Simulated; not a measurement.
# Ca2Al2F8O4, r2SCAN: a self-consistent calculation at fixed positions

Program: an electronic-structure code (development build), plane waves with its own PAW datasets. The cell is strained, with displaced atoms. It was generated, and needn't be a real material.

## Input

Lengths are in Å, energies in eV and positions fractional. Keys for the starting density, mixing and convergence are left out.

```yaml
crystal:
  lattice:
    - [4.958133, 0.128162, -0.036936]
    - [-2.1796, 6.309029, -0.052432]
    - [-0.68664, -1.731059, 6.689396]
  atoms:
    - { symbol: Ca, position: [0.345609, 0.386688, 0.227199] }
    - { symbol: Ca, position: [0.65767, 0.623387, 0.784602] }
    - { symbol: Al, position: [0.000437, 0.830075, 0.368706] }
    - { symbol: Al, position: [0.001226, 0.158388, 0.668065] }
    - { symbol: F, position: [0.237371, 0.700536, 0.30479] }
    - { symbol: F, position: [0.77927, 0.320225, 0.686546] }
    - { symbol: F, position: [0.221448, 0.038439, 0.204988] }
    - { symbol: F, position: [0.795051, 0.972715, 0.790711] }
    - { symbol: F, position: [0.711674, 0.672287, 0.107345] }
    - { symbol: F, position: [0.240532, 0.309215, 0.895517] }
    - { symbol: F, position: [0.255966, 0.355112, 0.560775] }
    - { symbol: F, position: [0.784197, 0.633493, 0.475468] }
    - { symbol: O, position: [0.79679, 0.257012, 0.157242] }
    - { symbol: O, position: [0.180378, 0.736447, 0.841965] }
    - { symbol: O, position: [0.209249, 0.988573, 0.596853] }
    - { symbol: O, position: [0.74529, 0.997971, 0.409375] }
kpoints:
  mp_grid: { grid: [4, 3, 3], shift: [0.0, 0.5, 0.5] }
magnetization:
  spin_polarized: false
scf:
  occupations: { method: fermi_dirac, width: 0.0121 }
  lower_state_search: "off"
hamiltonian:
  pseudopotentials: { kind: paw }
  xc: r2scan
basis:
  ecutwfc: 500
```

## Result

- Free energy: -13479.5853 eV per cell, -842.4741 eV per atom (its zero depends on the PAW datasets)
- Energy extrapolated to zero smearing: -13479.5779 eV per cell
- Valence electrons: 106
- k-points at the start of the run: 19
- Spin: not polarised

Electrons near each atom are the smooth valence density's integral over a sphere (radii in Å: Ca 1.40, Al 1.40, F 0.96, O 0.95). The spheres may overlap, only waves up to 11 Å⁻¹ are summed, and the values aren't ionic charges.

| Atom | Electrons |
|---|---|
| Ca 1 | 8.47 |
| Ca 2 | 8.54 |
| Al 3 | 4.43 |
| Al 4 | 4.81 |
| F 5 | 6.80 |
| F 6 | 6.77 |
| F 7 | 6.65 |
| F 8 | 6.75 |
| F 9 | 6.74 |
| F 10 | 6.81 |
| F 11 | 6.76 |
| F 12 | 6.79 |
| O 13 | 5.14 |
| O 14 | 5.14 |
| O 15 | 5.61 |
| O 16 | 5.41 |

Long-wave Fourier components of the smooth valence density, as its integral over the cell times exp(-iG·r), in electrons:

| h k l | d, Å | Re | Im |
|---|---|---|---|
| 0 0 1 | 6.665 | -6.07 | 1.69 |
| 0 1 0 | 6.147 | -5.62 | 0.11 |
| 0 1 -1 | 5.245 | -4.78 | -0.19 |
| 1 0 0 | 4.643 | 3.78 | -0.09 |
| 1 -1 0 | 4.501 | 20.2 | -0.81 |
| 1 0 -1 | 4.200 | 6.88 | -4.35 |
| 0 1 1 | 4.029 | -1.15 | -0.79 |
| 1 -1 1 | 3.741 | 0.09 | 4.27 |
| 1 -1 -1 | 3.720 | 5.23 | 0.00 |
| 1 0 1 | 3.511 | -12.5 | 3.03 |
| 0 0 2 | 3.333 | -17.7 | -2.34 |
| 0 1 -2 | 3.310 | 12.7 | -0.87 |
| 1 1 -1 | 3.261 | -2.63 | -1.16 |
| 1 1 0 | 3.222 | -0.85 | -1.36 |

This state isn't known to be the ground state.
